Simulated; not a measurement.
# MgSeTiSbNi, a composed functional: a self-consistent calculation at fixed positions

Program: an electronic-structure code (development build), plane waves with its own PAW datasets. The cell is a stack of two films. It was generated, and needn't be a real material.

## Input

Lengths are in Å, energies in eV and positions fractional. Keys for the starting density, mixing and convergence are left out.

```yaml
crystal:
  lattice:
    - [4.064395, -0.035299, 0.048337]
    - [2.001628, 3.368792, 0.12686]
    - [0.089613, 0.219835, 7.514486]
  atoms:
    - { symbol: Mg, position: [0.688362, 0.222358, 0.103823] }
    - { symbol: Se, position: [0.369983, 0.86431, 0.298128] }
    - { symbol: Ti, position: [0.662701, 0.221132, 0.696874] }
    - { symbol: Sb, position: [0.944085, 0.556725, 0.815095] }
    - { symbol: Ni, position: [0.2712, 0.887781, 0.585247] }
kpoints:
  mp_grid: { grid: [5, 5, 3], shift: [0.0, 0.0, 0.5] }
magnetization:
  spin_polarized: false
scf:
  occupations: { method: fermi_dirac }
  lower_state_search: "off"
hamiltonian:
  pseudopotentials: { kind: paw }
  xc: { exchange: r2scan, correlation: pbe }
basis:
  ecutwfc: 500
```

## Result

- Free energy: -22252.2391 eV per cell, -4450.4478 eV per atom (its zero depends on the PAW datasets)
- Energy extrapolated to zero smearing: -22252.2090 eV per cell
- Valence electrons: 71
- k-points at the start of the run: 38
- Spin: not polarised

Electrons near each atom are the smooth valence density's integral over a sphere (radii in Å: Mg 1.40, Se 1.40, Ti 1.40, Sb 1.40, Ni 1.38). The spheres may overlap, only waves up to 11 Å⁻¹ are summed, and the values aren't ionic charges.

| Atom | Electrons |
|---|---|
| Mg 1 | 8.83 |
| Se 2 | 15.22 |
| Ti 3 | 11.44 |
| Sb 4 | 13.58 |
| Ni 5 | 17.93 |

Long-wave Fourier components of the smooth valence density, as its integral over the cell times exp(-iG·r), in electrons:

| h k l | d, Å | Re | Im |
|---|---|---|---|
| 0 0 1 | 7.503 | -10.0 | 11.6 |
| 0 0 2 | 3.751 | -15.1 | -11.0 |
| 1 0 0 | 3.512 | -7.75 | -5.80 |
| 1 1 0 | 3.454 | 11.4 | -14.6 |
| 0 1 0 | 3.382 | 12.2 | 6.47 |
| 1 1 1 | 3.201 | -14.8 | 10.9 |
| 1 0 -1 | 3.193 | 12.4 | 6.49 |
| 1 0 1 | 3.169 | 0.58 | 31.2 |
| 0 1 1 | 3.154 | -11.0 | -21.4 |
| 1 1 -1 | 3.078 | -0.27 | 18.6 |
| 0 1 -1 | 3.016 | -16.9 | -3.39 |
| 1 1 2 | 2.609 | 7.67 | -19.1 |
| 0 1 2 | 2.590 | -5.44 | -12.7 |
| 1 0 -2 | 2.576 | 1.41 | -12.1 |

This state isn't known to be the ground state.
